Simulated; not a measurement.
# PtLu, a composed functional with spin-orbit coupling: a self-consistent calculation at fixed positions

Program: an electronic-structure code (development build), plane waves with its own PAW datasets. The cell is a known structure type with other elements put in, then strained and with its atoms displaced. It was generated, and needn't be a real material.

## Input

Lengths are in Å, energies in eV and positions fractional. Keys for the starting density, mixing and convergence are left out.

```yaml
crystal:
  lattice:
    - [3.405997, 0.063373, -0.068009]
    - [0.063373, 3.363776, -0.041388]
    - [-0.068009, -0.041388, 3.599952]
  atoms:
    - { symbol: Pt, position: [0.521761, 0.458979, 0.463552] }
    - { symbol: Lu, position: [0.927028, 0.941873, 0.005074] }
kpoints:
  mp_grid: { grid: [3, 3, 3], shift: [0, 0, 0] }
magnetization:
  noncollinear: true
  spin_orbit: true
scf:
  occupations: { method: fermi_dirac, width: 0.041 }
hamiltonian:
  pseudopotentials: { kind: paw_fr }
  xc:
    exchange: pbe
    correlation: pbe
    exx: { coeff: 0.321, omega: 0.246 }
basis:
  ecutwfc: 420
```

## Result

The hybrid ran on the mesh above. Its free energy and density were then corrected to a 5×5×5 mesh, by adding the change that a PBE run showed between the two meshes.

- Free energy: -27262.5115 eV per cell, -13631.2558 eV per atom (its zero depends on the PAW datasets)
- Valence electrons: 43
- k-points at the start of the run: 14
- Spin: spinor wavefunctions, with every site's spin moment under 0.01 μB

Electrons near each atom are the smooth valence density's integral over a sphere (radii in Å: Pt 1.40, Lu 1.40). The spheres may overlap, only waves up to 11 Å⁻¹ are summed, and the values aren't ionic charges.

| Atom | Electrons |
|---|---|
| Pt 1 | 17.08 |
| Lu 2 | 22.92 |

Long-wave Fourier components of the smooth valence density, as its integral over the cell times exp(-iG·r), in electrons:

| h k l | d, Å | Re | Im |
|---|---|---|---|
| 0 0 1 | 3.597 | 6.51 | -3.51 |
| 1 0 0 | 3.402 | 4.45 | 9.86 |
| 0 1 0 | 3.361 | 5.38 | 3.45 |
| 1 0 -1 | 2.520 | 21.9 | 3.98 |
| 0 1 -1 | 2.484 | 22.8 | 6.11 |
| 1 1 0 | 2.436 | 18.7 | 12.0 |
| 0 1 1 | 2.429 | 21.6 | 8.89 |
| 1 0 1 | 2.426 | 22.1 | 6.95 |
| 1 -1 0 | 2.348 | 22.0 | -1.80 |
| 1 1 -1 | 2.060 | 1.98 | 10.5 |
| 1 1 1 | 1.977 | 2.99 | 6.75 |
| 1 -1 -1 | 1.976 | 7.39 | 5.12 |
| 1 -1 1 | 1.957 | 6.36 | 1.76 |
| 0 0 2 | 1.799 | 15.7 | 1.59 |

A later search on this cell and these settings reached a state 13 meV per atom lower, so the state above isn't the ground state.
